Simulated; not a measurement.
# Pb4Br8, PBE with spin-orbit coupling: a self-consistent calculation at fixed positions

Program: an electronic-structure code (development build), plane waves with its own PAW datasets. The cell is a known structure type with other elements put in, at an estimated volume. It was generated, and needn't be a real material.

## Input

Lengths are in Å, energies in eV and positions fractional. Keys for the starting density, mixing and convergence are left out.

```yaml
crystal:
  lattice:
    - [9.332332, 0.0, 0.0]
    - [0.0, 7.862722, 0.0]
    - [0.0, 0.0, 4.676501]
  atoms:
    - { symbol: Pb, position: [0.0956, 0.2617, 0.25] }
    - { symbol: Pb, position: [0.9044, 0.7383, 0.75] }
    - { symbol: Pb, position: [0.5956, 0.2383, 0.75] }
    - { symbol: Pb, position: [0.4044, 0.7617, 0.25] }
    - { symbol: Br, position: [0.0742, 0.861, 0.25] }
    - { symbol: Br, position: [0.9258, 0.139, 0.75] }
    - { symbol: Br, position: [0.5742, 0.639, 0.75] }
    - { symbol: Br, position: [0.4258, 0.361, 0.25] }
    - { symbol: Br, position: [0.837, 0.4768, 0.25] }
    - { symbol: Br, position: [0.163, 0.5232, 0.75] }
    - { symbol: Br, position: [0.337, 0.0232, 0.75] }
    - { symbol: Br, position: [0.663, 0.9768, 0.25] }
kpoints:
  mp_grid: { grid: [2, 3, 4], shift: [0.0, 0.0, 0.0] }
magnetization:
  noncollinear: true
  spin_orbit: true
scf:
  occupations: { method: fermi_dirac }
hamiltonian:
  pseudopotentials: { kind: paw_fr }
  xc: pbe
basis:
  ecutwfc: 420
```

## Result

- Free energy: -70058.0675 eV per cell, -5838.1723 eV per atom (its zero depends on the PAW datasets)
- Energy extrapolated to zero smearing: -70058.0675 eV per cell
- Valence electrons: 112
- k-points at the start of the run: 12
- Spin: spinor wavefunctions, with every site's spin moment under 0.01 μB

Electrons near each atom are the smooth valence density's integral over a sphere (radii in Å: Pb 1.40, Br 1.40). The spheres may overlap, only waves up to 11 Å⁻¹ are summed, and the values aren't ionic charges.

| Atom | Electrons |
|---|---|
| Pb 1 | 11.81 |
| Pb 2 | 11.81 |
| Pb 3 | 11.81 |
| Pb 4 | 11.81 |
| Br 5 | 6.08 |
| Br 6 | 6.08 |
| Br 7 | 6.08 |
| Br 8 | 6.08 |
| Br 9 | 6.06 |
| Br 10 | 6.06 |
| Br 11 | 6.06 |
| Br 12 | 6.06 |

Long-wave Fourier components of the smooth valence density, as its integral over the cell times exp(-iG·r), in electrons:

| h k l | d, Å | Re | Im |
|---|---|---|---|
| 1 1 0 | 6.013 | -1.48 | 0.00 |
| 1 -1 0 | 6.013 | -1.48 | 0.00 |
| 2 0 0 | 4.666 | 17.6 | 0.00 |
| 1 0 1 | 4.181 | -14.6 | 0.00 |
| 1 0 -1 | 4.181 | 14.6 | 0.00 |
| 2 1 0 | 4.013 | -22.3 | 0.00 |
| 2 -1 0 | 4.013 | 22.3 | 0.00 |
| 0 2 0 | 3.931 | -23.6 | 0.00 |
| 1 1 1 | 3.692 | -19.7 | 0.00 |
| 1 1 -1 | 3.692 | 19.7 | 0.00 |
| 1 -1 1 | 3.692 | 19.7 | 0.00 |
| 1 -1 -1 | 3.692 | -19.7 | 0.00 |
| 1 2 0 | 3.623 | 5.91 | 0.00 |
| 1 -2 0 | 3.623 | -5.91 | 0.00 |

This state isn't known to be the ground state.
